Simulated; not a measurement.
# SmCl6LiRb2, r2SCAN: a self-consistent calculation at fixed positions

Program: an electronic-structure code (development build), plane waves with its own PAW datasets. The cell is a known structure type with other elements put in, at an estimated volume. It was generated, and needn't be a real material.

## Input

Lengths are in Å, energies in eV and positions fractional. Keys for the starting density, mixing and convergence are left out.

```yaml
crystal:
  lattice:
    - [0.0, 7.40732527, 0.0]
    - [7.40732527, 0.0, 0.0]
    - [3.70366264, 3.70366264, -5.3070275]
  atoms:
    - { symbol: Sm, position: [0.0, 0.0, 0.0] }
    - { symbol: Cl, position: [0.2501, 0.2501, 0.4998] }
    - { symbol: Cl, position: [0.7499, 0.7499, 0.5002] }
    - { symbol: Li, position: [0.5, 0.5, 0.0] }
    - { symbol: Cl, position: [0.2507, 0.2507, 0.0] }
    - { symbol: Cl, position: [0.2507, 0.7493, 0.0] }
    - { symbol: Cl, position: [0.7493, 0.7493, 0.0] }
    - { symbol: Cl, position: [0.7493, 0.2507, 0.0] }
    - { symbol: Rb, position: [0.75, 0.25, 0.5] }
    - { symbol: Rb, position: [0.25, 0.75, 0.5] }
kpoints:
  mp_grid: { grid: [3, 3, 4], shift: [0.0, 0.0, 0.5] }
magnetization:
  spin_polarized: true
scf:
  occupations: { method: fermi_dirac }
hamiltonian:
  pseudopotentials: { kind: paw }
  xc: r2scan
basis:
  ecutwfc: 500
```

## Result

- Free energy: -21543.6930 eV per cell, -2154.3693 eV per atom (its zero depends on the PAW datasets)
- Energy extrapolated to zero smearing: -21543.6916 eV per cell
- Valence electrons: 79
- k-points at the start of the run: 12
- Spin: collinear
- Total spin moment of the cell: about 5.0 μB

Electrons near each atom are the smooth valence density's integral over a sphere (radii in Å: Sm 1.40, Cl 1.28, Li 1.40, Rb 1.40). The spheres may overlap, only waves up to 11 Å⁻¹ are summed, and the values aren't ionic charges. The spin moments are the program's own, from other spheres that don't overlap.

| Atom | Electrons | Spin moment, μB |
|---|---|---|
| Sm 1 | 13.65 | 5.03 |
| Cl 2 | 6.26 | -0.02 |
| Cl 3 | 6.26 | -0.02 |
| Li 4 | 2.49 | 0.00 |
| Cl 5 | 6.26 | -0.02 |
| Cl 6 | 6.26 | -0.02 |
| Cl 7 | 6.26 | -0.02 |
| Cl 8 | 6.26 | -0.02 |
| Rb 9 | 7.42 | 0.00 |
| Rb 10 | 7.42 | 0.00 |

Long-wave Fourier components of the smooth valence density, as its integral over the cell times exp(-iG·r), in electrons:

| h k l | d, Å | Re | Im |
|---|---|---|---|
| 0 1 1 | 6.074 | 10.6 | 0.00 |
| 1 0 1 | 6.074 | 10.6 | 0.00 |
| 0 1 0 | 6.074 | 10.6 | 0.00 |
| 1 0 0 | 6.074 | 10.6 | 0.00 |
| 0 0 1 | 5.307 | 12.9 | 0.00 |
| 1 1 1 | 5.238 | 12.9 | 0.00 |
| 1 -1 0 | 5.238 | 12.9 | 0.00 |
| 1 1 2 | 3.728 | 13.5 | 0.00 |
| 1 -1 1 | 3.728 | 13.5 | 0.00 |
| 1 -1 -1 | 3.728 | 13.5 | 0.00 |
| 1 1 0 | 3.728 | 13.5 | 0.00 |
| 0 2 1 | 3.704 | 13.5 | 0.00 |
| 2 0 1 | 3.704 | 13.5 | 0.00 |
| 0 1 2 | 3.192 | 7.21 | 0.00 |

This state isn't known to be the ground state. An open f shell has many self-consistent states, and a run often ends in a higher one.
